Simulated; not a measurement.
# Tl4GaNi, PBE: a self-consistent calculation at fixed positions

Program: an electronic-structure code (development build), plane waves with its own PAW datasets. The cell is a known structure type with other elements put in, then strained and with its atoms displaced. It was generated, and needn't be a real material.

## Input

Lengths are in Å, energies in eV and positions fractional. Keys for the starting density, mixing and convergence are left out.

```yaml
crystal:
  lattice:
    - [-0.020068, 5.545421, 0.001032]
    - [5.549716, -0.020068, 0.025267]
    - [2.7411, 2.761707, -5.129272]
  atoms:
    - { symbol: Tl, position: [0.642986, 0.630572, 0.241154] }
    - { symbol: Tl, position: [0.376057, 0.872766, 0.750056] }
    - { symbol: Tl, position: [0.105201, 0.117519, 0.264349] }
    - { symbol: Tl, position: [0.871808, 0.380117, 0.752636] }
    - { symbol: Ga, position: [0.754689, 0.262026, 0.494902] }
    - { symbol: Ni, position: [0.496724, 0.500108, 0.985062] }
kpoints:
  mp_grid: { grid: [4, 4, 4], shift: [0.0, 0.0, 0.0] }
magnetization:
  spin_polarized: false
scf:
  occupations: { method: fermi_dirac, width: 0.0456 }
  lower_state_search: "off"
hamiltonian:
  pseudopotentials: { kind: paw }
  xc: pbe
basis:
  ecutwfc: 420
```

## Result

- Free energy: -55393.3231 eV per cell, -9232.2205 eV per atom (its zero depends on the PAW datasets)
- Energy extrapolated to zero smearing: -55393.3136 eV per cell
- Valence electrons: 83
- k-points at the start of the run: 36
- Spin: not polarised

Electrons near each atom are the smooth valence density's integral over a sphere (radii in Å: Tl 1.40, Ga 1.40, Ni 1.38). The spheres may overlap, only waves up to 11 Å⁻¹ are summed, and the values aren't ionic charges.

| Atom | Electrons |
|---|---|
| Tl 1 | 11.43 |
| Tl 2 | 11.46 |
| Tl 3 | 11.46 |
| Tl 4 | 11.49 |
| Ga 5 | 12.85 |
| Ni 6 | 18.08 |

Long-wave Fourier components of the smooth valence density, as its integral over the cell times exp(-iG·r), in electrons:

| h k l | d, Å | Re | Im |
|---|---|---|---|
| 0 0 1 | 5.142 | 4.79 | 1.23 |
| 0 1 0 | 4.903 | -16.7 | -10.1 |
| 1 0 0 | 4.882 | -14.3 | 12.6 |
| 1 0 1 | 4.880 | -15.4 | -13.6 |
| 0 1 1 | 4.865 | -16.4 | 9.59 |
| 1 -1 0 | 3.937 | 4.87 | -0.43 |
| 1 1 1 | 3.909 | 4.90 | 2.38 |
| 1 -1 1 | 3.135 | 22.9 | -26.4 |
| 1 1 0 | 3.122 | 23.2 | -29.2 |
| 1 -1 -1 | 3.117 | 22.5 | 27.5 |
| 1 1 2 | 3.102 | 23.4 | 30.9 |
| 0 1 -1 | 2.929 | -13.5 | 11.4 |
| 1 0 -1 | 2.917 | -15.7 | -6.02 |
| 1 0 2 | 2.915 | -13.3 | 6.47 |

This state isn't known to be the ground state.
